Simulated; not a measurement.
# ErSi6, PBE: a self-consistent calculation at fixed positions

Program: an electronic-structure code (development build), plane waves with its own PAW datasets. The cell is a known structure type with other elements put in, at an estimated volume. It was generated, and needn't be a real material.

## Input

Lengths are in Å, energies in eV and positions fractional. Keys for the starting density, mixing and convergence are left out.

```yaml
crystal:
  lattice:
    - [4.8945079, 0.0, 0.0]
    - [0.0, 4.8945079, 0.0]
    - [0.0, 0.0, 4.8945079]
  atoms:
    - { symbol: Er, position: [0.5, 0.5, 0.5] }
    - { symbol: Si, position: [0.0, 0.0, 0.2972] }
    - { symbol: Si, position: [0.0, 0.0, 0.7028] }
    - { symbol: Si, position: [0.2972, 0.0, 0.0] }
    - { symbol: Si, position: [0.7028, 0.0, 0.0] }
    - { symbol: Si, position: [0.0, 0.2972, 0.0] }
    - { symbol: Si, position: [0.0, 0.7028, 0.0] }
kpoints:
  mp_grid: { grid: [4, 4, 4], shift: [0.5, 0.5, 0.5] }
magnetization:
  spin_polarized: true
scf:
  occupations: { method: fermi_dirac }
hamiltonian:
  pseudopotentials: { kind: paw }
  xc: pbe
basis:
  ecutwfc: 420
```

## Result

- Free energy: -15887.2654 eV per cell, -2269.6093 eV per atom (its zero depends on the PAW datasets)
- Energy extrapolated to zero smearing: -15887.1500 eV per cell
- Valence electrons: 46
- k-points at the start of the run: 32 (the crystal's symmetry wasn't imposed)
- Spin: collinear
- Total spin moment of the cell: about 2.5 μB

Electrons near each atom are the smooth valence density's integral over a sphere (radii in Å: Er 1.40, Si 1.40). The spheres may overlap, only waves up to 11 Å⁻¹ are summed, and the values aren't ionic charges. The spin moments are the program's own, from other spheres that don't overlap.

| Atom | Electrons | Spin moment, μB |
|---|---|---|
| Er 1 | 19.77 | 2.41 |
| Si 2 | 5.02 | 0.00 |
| Si 3 | 5.02 | 0.00 |
| Si 4 | 5.02 | 0.00 |
| Si 5 | 5.02 | 0.00 |
| Si 6 | 5.02 | 0.00 |
| Si 7 | 5.02 | 0.00 |

Long-wave Fourier components of the smooth valence density, as its integral over the cell times exp(-iG·r), in electrons:

| h k l | d, Å | Re | Im |
|---|---|---|---|
| 0 0 1 | 4.894 | -9.47 | 0.00 |
| 0 1 0 | 4.894 | -9.47 | 0.00 |
| 1 0 0 | 4.894 | -9.47 | 0.00 |
| 0 1 1 | 3.461 | 17.1 | 0.00 |
| 0 1 -1 | 3.461 | 17.1 | 0.00 |
| 1 0 1 | 3.461 | 17.1 | 0.00 |
| 1 0 -1 | 3.461 | 17.1 | 0.00 |
| 1 1 0 | 3.461 | 17.1 | 0.00 |
| 1 -1 0 | 3.461 | 17.1 | 0.00 |
| 1 1 1 | 2.826 | -15.4 | 0.00 |
| 1 1 -1 | 2.826 | -15.4 | 0.00 |
| 1 -1 1 | 2.826 | -15.4 | 0.00 |
| 1 -1 -1 | 2.826 | -15.4 | 0.00 |
| 0 0 2 | 2.447 | 14.1 | 0.00 |

This state isn't known to be the ground state. An open f shell has many self-consistent states, and a run often ends in a higher one.
